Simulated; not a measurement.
# Cr2S4Li2, PBE: a self-consistent calculation at fixed positions

Program: an electronic-structure code (development build), plane waves with its own PAW datasets. The cell is strained, with displaced atoms. It was generated, and needn't be a real material.

## Input

Lengths are in Å, energies in eV and positions fractional. Keys for the starting density, mixing and convergence are left out.

```yaml
crystal:
  lattice:
    - [5.185213, 2.976472, -0.010089]
    - [-1.719887, 2.961719, -0.009366]
    - [-0.00063, -0.019202, 6.079018]
  atoms:
    - { symbol: Cr, position: [0.008745, 0.048374, 0.013142] }
    - { symbol: Cr, position: [0.536072, 0.476652, 0.005166] }
    - { symbol: S, position: [0.156919, 0.509272, 0.238558] }
    - { symbol: S, position: [0.669735, 0.904631, 0.21249] }
    - { symbol: S, position: [0.297986, 0.982754, 0.791931] }
    - { symbol: S, position: [0.874982, 0.475287, 0.763433] }
    - { symbol: Li, position: [0.006054, 0.94931, 0.516359] }
    - { symbol: Li, position: [0.467677, 0.545545, 0.509621] }
kpoints:
  mp_grid: { grid: [3, 5, 3], shift: [0.0, 0.5, 0.0] }
magnetization:
  spin_polarized: false
scf:
  occupations: { method: methfessel_paxton, width: 0.0346 }
  lower_state_search: "off"
hamiltonian:
  pseudopotentials: { kind: paw }
  xc: pbe
basis:
  ecutwfc: 420
```

## Result

- Free energy: -10777.9974 eV per cell, -1347.2497 eV per atom (its zero depends on the PAW datasets)
- Energy extrapolated to zero smearing: -10777.9969 eV per cell
- Valence electrons: 58
- k-points at the start of the run: 23
- Spin: not polarised

Electrons near each atom are the smooth valence density's integral over a sphere (radii in Å: Cr 1.40, S 1.32, Li 1.40). The spheres may overlap, only waves up to 11 Å⁻¹ are summed, and the values aren't ionic charges.

| Atom | Electrons |
|---|---|
| Cr 1 | 13.75 |
| Cr 2 | 13.49 |
| S 3 | 5.42 |
| S 4 | 5.57 |
| S 5 | 5.45 |
| S 6 | 5.43 |
| Li 7 | 3.00 |
| Li 8 | 2.71 |

Long-wave Fourier components of the smooth valence density, as the integral over the cell of the density times exp(-iG·r), in electrons:

| h k l | d, Å | Re | Im |
|---|---|---|---|
| 0 0 1 | 6.079 | 23.1 | -1.05 |
| 1 0 0 | 5.979 | 2.73 | 0.47 |
| 1 0 -1 | 4.270 | -1.22 | 1.40 |
| 1 0 1 | 4.255 | 0.80 | 3.16 |
| 0 1 0 | 3.425 | -0.91 | -1.46 |
| 0 0 2 | 3.039 | 12.2 | -2.61 |
| 0 1 -1 | 2.991 | -0.90 | -4.98 |
| 2 0 0 | 2.989 | 16.6 | -5.11 |
| 1 -1 0 | 2.978 | 16.6 | -0.10 |
| 0 1 1 | 2.977 | 1.80 | -4.75 |
| 1 1 0 | 2.965 | 15.9 | -4.98 |
| 1 0 -2 | 2.713 | -2.39 | 2.20 |
| 1 0 2 | 2.706 | 0.37 | 0.65 |
| 2 0 -1 | 2.686 | 19.4 | -4.94 |

This state isn't known to be the ground state. Spin polarisation was switched off, and a magnetic state may lie much lower.
